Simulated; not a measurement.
# Si2Zr2, PBE: a self-consistent calculation at fixed positions

Program: an electronic-structure code (development build), plane waves with its own PAW datasets. The cell is a known structure type with other elements put in, then strained and with its atoms displaced. It was generated, and needn't be a real material.

## Input

Lengths are in Å, energies in eV and positions fractional. Keys for the starting density, mixing and convergence are left out.

```yaml
crystal:
  lattice:
    - [3.804475, -0.03356, -0.052047]
    - [1.943649, -4.875802, 0.081392]
    - [0.046886, 0.078416, -3.519046]
  atoms:
    - { symbol: Si, position: [0.411106, 0.193425, 0.7291] }
    - { symbol: Si, position: [0.581349, 0.804763, 0.250858] }
    - { symbol: Zr, position: [0.138739, 0.750882, 0.706994] }
    - { symbol: Zr, position: [0.850474, 0.288305, 0.242115] }
kpoints:
  mp_grid: { grid: [5, 4, 5], shift: [0.0, 0.5, 0.5] }
magnetization:
  spin_polarized: false
scf:
  occupations: { method: fermi_dirac }
  lower_state_search: "off"
hamiltonian:
  pseudopotentials: { kind: paw }
  xc: pbe
basis:
  ecutwfc: 420
```

## Result

- Free energy: -9641.9095 eV per cell, -2410.4774 eV per atom (its zero depends on the PAW datasets)
- Energy extrapolated to zero smearing: -9641.8787 eV per cell
- Valence electrons: 32
- k-points at the start of the run: 50
- Spin: not polarised

Electrons near each atom are the smooth valence density's integral over a sphere (radii in Å: Si 1.40, Zr 1.40). The spheres may overlap, only waves up to 11 Å⁻¹ are summed, and the values aren't ionic charges.

| Atom | Electrons |
|---|---|
| Si 1 | 3.82 |
| Si 2 | 3.92 |
| Zr 3 | 10.39 |
| Zr 4 | 10.36 |

Long-wave Fourier components of the smooth valence density, as its integral over the cell times exp(-iG·r), in electrons:

| h k l | d, Å | Re | Im |
|---|---|---|---|
| 0 1 0 | 4.855 | -0.40 | 0.27 |
| 1 1 0 | 3.563 | 7.59 | -0.99 |
| 1 0 0 | 3.519 | 5.95 | 0.22 |
| 0 0 1 | 3.515 | -1.80 | -0.27 |
| 0 1 -1 | 2.910 | 9.01 | -3.13 |
| 0 1 1 | 2.789 | -8.92 | -0.27 |
| 1 0 1 | 2.541 | 7.37 | 1.37 |
| 1 1 1 | 2.514 | -7.94 | -0.57 |
| 1 1 -1 | 2.491 | 6.30 | -1.41 |
| 1 2 0 | 2.487 | -6.61 | 1.54 |
| 1 -1 0 | 2.443 | -7.29 | -1.19 |
| 1 0 -1 | 2.437 | -7.86 | 0.95 |
| 0 2 0 | 2.427 | -9.13 | 2.06 |
| 1 -1 1 | 2.056 | 4.02 | 1.26 |

This state isn't known to be the ground state.
